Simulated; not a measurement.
# Ba4Br4Sb4, PBEsol with spin-orbit coupling: a self-consistent calculation at fixed positions

Program: an electronic-structure code (development build), plane waves with its own PAW datasets. The cell is a known structure type with other elements put in, at an estimated volume. It was generated, and needn't be a real material.

## Input

Lengths are in Å, energies in eV and positions fractional. Keys for the starting density, mixing and convergence are left out.

```yaml
crystal:
  lattice:
    - [8.861603, 0.0, 0.0]
    - [0.0, 10.482628, 0.0]
    - [0.0, 0.0, 4.268699]
  atoms:
    - { symbol: Ba, position: [0.825, 0.08, 0.25] }
    - { symbol: Ba, position: [0.175, 0.92, 0.75] }
    - { symbol: Ba, position: [0.325, 0.42, 0.25] }
    - { symbol: Ba, position: [0.675, 0.58, 0.75] }
    - { symbol: Br, position: [0.515, 0.835, 0.25] }
    - { symbol: Br, position: [0.485, 0.165, 0.75] }
    - { symbol: Br, position: [0.015, 0.665, 0.25] }
    - { symbol: Br, position: [0.985, 0.335, 0.75] }
    - { symbol: Sb, position: [0.12, 0.145, 0.25] }
    - { symbol: Sb, position: [0.88, 0.855, 0.75] }
    - { symbol: Sb, position: [0.62, 0.355, 0.25] }
    - { symbol: Sb, position: [0.38, 0.645, 0.75] }
kpoints:
  mp_grid: { grid: [2, 2, 4], shift: [0.0, 0.0, 0.0] }
magnetization:
  noncollinear: true
  spin_orbit: true
scf:
  occupations: { method: cold, width: 0.0523 }
hamiltonian:
  pseudopotentials: { kind: paw_fr }
  xc: pbesol
basis:
  ecutwfc: 420
```

## Result

- Free energy: -60060.2175 eV per cell, -5005.0181 eV per atom (its zero depends on the PAW datasets)
- Energy extrapolated to zero smearing: -60060.2171 eV per cell
- Valence electrons: 128
- k-points at the start of the run: 12
- Spin: spinor wavefunctions, with every site's spin moment under 0.01 μB

Electrons near each atom are the smooth valence density's integral over a sphere (radii in Å: Ba 1.40, Br 1.40, Sb 1.40). The spheres may overlap, only waves up to 11 Å⁻¹ are summed, and the values aren't ionic charges.

| Atom | Electrons |
|---|---|
| Ba 1 | 7.52 |
| Ba 2 | 7.52 |
| Ba 3 | 7.52 |
| Ba 4 | 7.52 |
| Br 5 | 5.96 |
| Br 6 | 5.96 |
| Br 7 | 5.96 |
| Br 8 | 5.96 |
| Sb 9 | 13.23 |
| Sb 10 | 13.23 |
| Sb 11 | 13.23 |
| Sb 12 | 13.23 |

Long-wave Fourier components of the smooth valence density, as its integral over the cell times exp(-iG·r), in electrons:

| h k l | d, Å | Re | Im |
|---|---|---|---|
| 1 1 0 | 6.768 | 24.2 | 0.00 |
| 1 -1 0 | 6.768 | 24.2 | 0.00 |
| 0 2 0 | 5.241 | -7.93 | 0.00 |
| 1 2 0 | 4.511 | -14.8 | 0.00 |
| 1 -2 0 | 4.511 | 14.8 | 0.00 |
| 2 0 0 | 4.431 | 7.97 | 0.00 |
| 2 1 0 | 4.081 | -23.6 | 0.00 |
| 2 -1 0 | 4.081 | 23.6 | 0.00 |
| 0 1 1 | 3.954 | -29.7 | 0.00 |
| 0 1 -1 | 3.954 | 29.7 | 0.00 |
| 1 1 1 | 3.611 | -2.00 | 0.00 |
| 1 1 -1 | 3.611 | 2.00 | 0.00 |
| 1 -1 1 | 3.611 | -2.00 | 0.00 |
| 1 -1 -1 | 3.611 | 2.00 | 0.00 |

This state isn't known to be the ground state.
